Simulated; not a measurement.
# NZnLi, PBE: a self-consistent calculation at fixed positions

Program: an electronic-structure code (development build), plane waves with its own PAW datasets. The cell is strained, with displaced atoms. It was generated, and needn't be a real material.

## Input

Lengths are in Å, energies in eV and positions fractional. Keys for the starting density, mixing and convergence are left out.

```yaml
crystal:
  lattice:
    - [0.053646, 2.482748, 2.404802]
    - [2.469568, -0.006105, 2.464553]
    - [2.568403, 2.641334, -0.10494]
  atoms:
    - { symbol: "N", position: [0.982113, 0.008514, 0.022084] }
    - { symbol: Zn, position: [0.797377, 0.743226, 0.725414] }
    - { symbol: Li, position: [0.324829, 0.232252, 0.286421] }
kpoints:
  mp_grid: { grid: [6, 6, 6], shift: [0.5, 0.0, 0.5] }
magnetization:
  spin_polarized: false
scf:
  occupations: { method: fermi_dirac }
  lower_state_search: "off"
hamiltonian:
  pseudopotentials: { kind: paw }
  xc: pbe
basis:
  ecutwfc: 420
```

## Result

- Free energy: -3908.1436 eV per cell, -1302.7145 eV per atom (its zero depends on the PAW datasets)
- Energy extrapolated to zero smearing: -3908.1434 eV per cell
- Valence electrons: 20
- k-points at the start of the run: 108
- Spin: not polarised

Electrons near each atom are the smooth valence density's integral over a sphere (radii in Å: N 1.02, Zn 1.40, Li 1.40). The spheres may overlap, only waves up to 11 Å⁻¹ are summed, and the values aren't ionic charges.

| Atom | Electrons |
|---|---|
| N 1 | 4.77 |
| Zn 2 | 11.45 |
| Li 3 | 3.65 |

Long-wave Fourier components of the smooth valence density, as the integral over the cell of the density times exp(-iG·r), in electrons:

| h k l | d, Å | Re | Im |
|---|---|---|---|
| 0 0 1 | 3.041 | 1.78 | 6.03 |
| 0 1 0 | 2.887 | 3.23 | 6.22 |
| 1 1 1 | 2.877 | 3.56 | -6.92 |
| 1 0 0 | 2.799 | 4.77 | 6.51 |
| 1 0 1 | 2.558 | -5.96 | 2.14 |
| 0 1 1 | 2.489 | -6.29 | -1.84 |
| 1 1 0 | 2.483 | -6.04 | 2.68 |
| 0 1 -1 | 1.842 | 8.96 | -0.06 |
| 1 1 2 | 1.839 | 8.58 | -1.07 |
| 1 0 -1 | 1.771 | 7.97 | -2.47 |
| 1 2 1 | 1.744 | 8.37 | -1.16 |
| 1 -1 0 | 1.733 | 7.86 | -2.39 |
| 2 1 1 | 1.727 | 7.28 | -3.31 |
| 1 0 2 | 1.592 | 2.26 | -4.60 |

This state isn't known to be the ground state.
